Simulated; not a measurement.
# O6B3K, PBE: a self-consistent calculation at fixed positions

Program: an electronic-structure code (development build), plane waves with its own PAW datasets. The cell is a crystal's, with a point defect. It was generated, and needn't be a real material.

## Input

Lengths are in Å, energies in eV and positions fractional. Keys for the starting density, mixing and convergence are left out.

```yaml
crystal:
  lattice:
    - [3.736252, 2.622526, 0.016575]
    - [3.704424, -2.577164, -0.020927]
    - [1.836105, -0.035906, -6.529077]
  atoms:
    - { symbol: O, position: [0.715046, 0.311481, 0.515573] }
    - { symbol: B, position: [0.317322, 0.211525, 0.307936] }
    - { symbol: B, position: [0.798259, 0.698821, 0.71791] }
    - { symbol: K, position: [0.031749, 0.983562, 0.997116] }
    - { symbol: O, position: [0.388004, 0.319567, 0.466117] }
    - { symbol: O, position: [0.72336, 0.601493, 0.525271] }
    - { symbol: B, position: [0.466221, 0.072679, 0.135858] }
    - { symbol: O, position: [0.900122, 0.504093, 0.869478] }
    - { symbol: O, position: [0.8271, 0.01841, 0.676204] }
    - { symbol: O, position: [0.002059, 0.180996, 0.315817] }
kpoints:
  mp_grid: { grid: [4, 4, 3], shift: [0.0, 0.0, 0.5] }
magnetization:
  spin_polarized: false
scf:
  occupations: { method: gaussian, width: 0.0855 }
  lower_state_search: "off"
hamiltonian:
  pseudopotentials: { kind: paw }
  xc: pbe
total_charge: -1
basis:
  ecutwfc: 420
```

## Result

- Free energy: -5388.6405 eV per cell, -538.8640 eV per atom (its zero depends on the PAW datasets)
- Energy extrapolated to zero smearing: -5388.6249 eV per cell
- Valence electrons: 55
- k-points at the start of the run: 26
- Spin: not polarised

Electrons near each atom are the smooth valence density's integral over a sphere (radii in Å: O 0.95, B 1.15, K 1.40). The spheres may overlap, only waves up to 11 Å⁻¹ are summed, and the values aren't ionic charges.

| Atom | Electrons |
|---|---|
| O 1 | 5.88 |
| B 2 | 4.53 |
| B 3 | 4.98 |
| K 4 | 8.14 |
| O 5 | 5.78 |
| O 6 | 5.90 |
| B 7 | 2.96 |
| O 8 | 5.95 |
| O 9 | 5.82 |
| O 10 | 5.69 |

Long-wave Fourier components of the smooth valence density, as its integral over the cell times exp(-iG·r), in electrons:

| h k l | d, Å | Re | Im |
|---|---|---|---|
| 0 0 1 | 6.527 | -9.28 | 2.51 |
| 1 0 0 | 4.239 | 10.1 | 12.3 |
| 0 1 0 | 4.176 | 2.16 | -11.6 |
| 0 1 1 | 3.825 | -0.08 | 4.73 |
| 1 0 1 | 3.825 | -1.20 | -3.25 |
| 1 1 0 | 3.580 | 2.49 | -3.36 |
| 1 1 1 | 3.575 | -3.65 | -2.66 |
| 1 0 -1 | 3.335 | 19.9 | -9.95 |
| 0 1 -1 | 3.274 | 15.0 | 10.9 |
| 0 0 2 | 3.264 | 9.43 | 3.27 |
| 1 1 -1 | 2.832 | 2.40 | -1.05 |
| 1 1 2 | 2.824 | 10.5 | -4.25 |
| 0 1 2 | 2.814 | -0.40 | -7.37 |
| 1 0 2 | 2.795 | 0.43 | 6.71 |

This state isn't known to be the ground state.
